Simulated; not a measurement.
# Co2Pb2Cl2O8, r2SCAN: a self-consistent calculation at fixed positions

Program: an electronic-structure code (development build), plane waves with its own PAW datasets. The cell is a known structure type with other elements put in, at an estimated volume. It was generated, and needn't be a real material.

## Input

Lengths are in Å, energies in eV and positions fractional. Keys for the starting density, mixing and convergence are left out.

```yaml
crystal:
  lattice:
    - [5.554006, 0.0, 0.0]
    - [0.0, 9.229526, 0.0]
    - [0.0, 0.0, 4.366544]
  atoms:
    - { symbol: Co, position: [0.0, 0.13176, 0.24821] }
    - { symbol: Co, position: [0.5, 0.86824, 0.74821] }
    - { symbol: Pb, position: [0.5, 0.32266, 0.7156] }
    - { symbol: Pb, position: [0.0, 0.67734, 0.2156] }
    - { symbol: Cl, position: [0.5, 0.5359, 0.1625] }
    - { symbol: Cl, position: [0.0, 0.4641, 0.6625] }
    - { symbol: O, position: [0.0, 0.9567, 0.143] }
    - { symbol: O, position: [0.5, 0.0433, 0.643] }
    - { symbol: O, position: [0.2526, 0.2225, 0.139] }
    - { symbol: O, position: [0.2474, 0.7775, 0.639] }
    - { symbol: O, position: [0.7474, 0.2225, 0.139] }
    - { symbol: O, position: [0.7526, 0.7775, 0.639] }
    - { symbol: O, position: [0.0, 0.133, 0.622] }
    - { symbol: O, position: [0.5, 0.867, 0.122] }
kpoints:
  mp_grid: { grid: [3, 2, 4], shift: [0.0, 0.5, 0.0] }
magnetization:
  spin_polarized: false
scf:
  occupations: { method: fermi_dirac }
  lower_state_search: "off"
hamiltonian:
  pseudopotentials: { kind: paw }
  xc: r2scan
basis:
  ecutwfc: 500
```

## Result

- Free energy: -40806.6185 eV per cell, -2914.7585 eV per atom (its zero depends on the PAW datasets)
- Energy extrapolated to zero smearing: -40806.4050 eV per cell
- Valence electrons: 124
- k-points at the start of the run: 6
- Spin: not polarised

Electrons near each atom are the smooth valence density's integral over a sphere (radii in Å: Co 1.39, Pb 1.40, Cl 1.28, O 0.95). The spheres may overlap, only waves up to 11 Å⁻¹ are summed, and the values aren't ionic charges.

| Atom | Electrons |
|---|---|
| Co 1 | 19.17 |
| Co 2 | 19.17 |
| Pb 3 | 11.70 |
| Pb 4 | 11.70 |
| Cl 5 | 6.20 |
| Cl 6 | 6.20 |
| O 7 | 5.52 |
| O 8 | 5.52 |
| O 9 | 5.55 |
| O 10 | 5.55 |
| O 11 | 5.55 |
| O 12 | 5.55 |
| O 13 | 5.54 |
| O 14 | 5.54 |

Long-wave Fourier components of the smooth valence density, as its integral over the cell times exp(-iG·r), in electrons:

| h k l | d, Å | Re | Im |
|---|---|---|---|
| 0 1 0 | 9.229 | 21.1 | 0.00 |
| 1 1 0 | 4.759 | 0.00 | -9.92 |
| 1 -1 0 | 4.759 | 0.00 | 9.92 |
| 0 2 0 | 4.615 | -17.3 | 0.00 |
| 0 1 1 | 3.947 | -10.2 | -1.24 |
| 0 1 -1 | 3.947 | 10.2 | -1.24 |
| 1 2 0 | 3.549 | 0.00 | -40.5 |
| 1 -2 0 | 3.549 | 0.00 | 40.5 |
| 1 0 1 | 3.433 | -1.57 | -35.8 |
| 1 0 -1 | 3.433 | -1.57 | 35.8 |
| 1 1 1 | 3.217 | 3.58 | -19.3 |
| 1 1 -1 | 3.217 | 3.58 | 19.3 |
| 1 -1 1 | 3.217 | 3.58 | -19.3 |
| 1 -1 -1 | 3.217 | 3.58 | 19.3 |

This state isn't known to be the ground state.
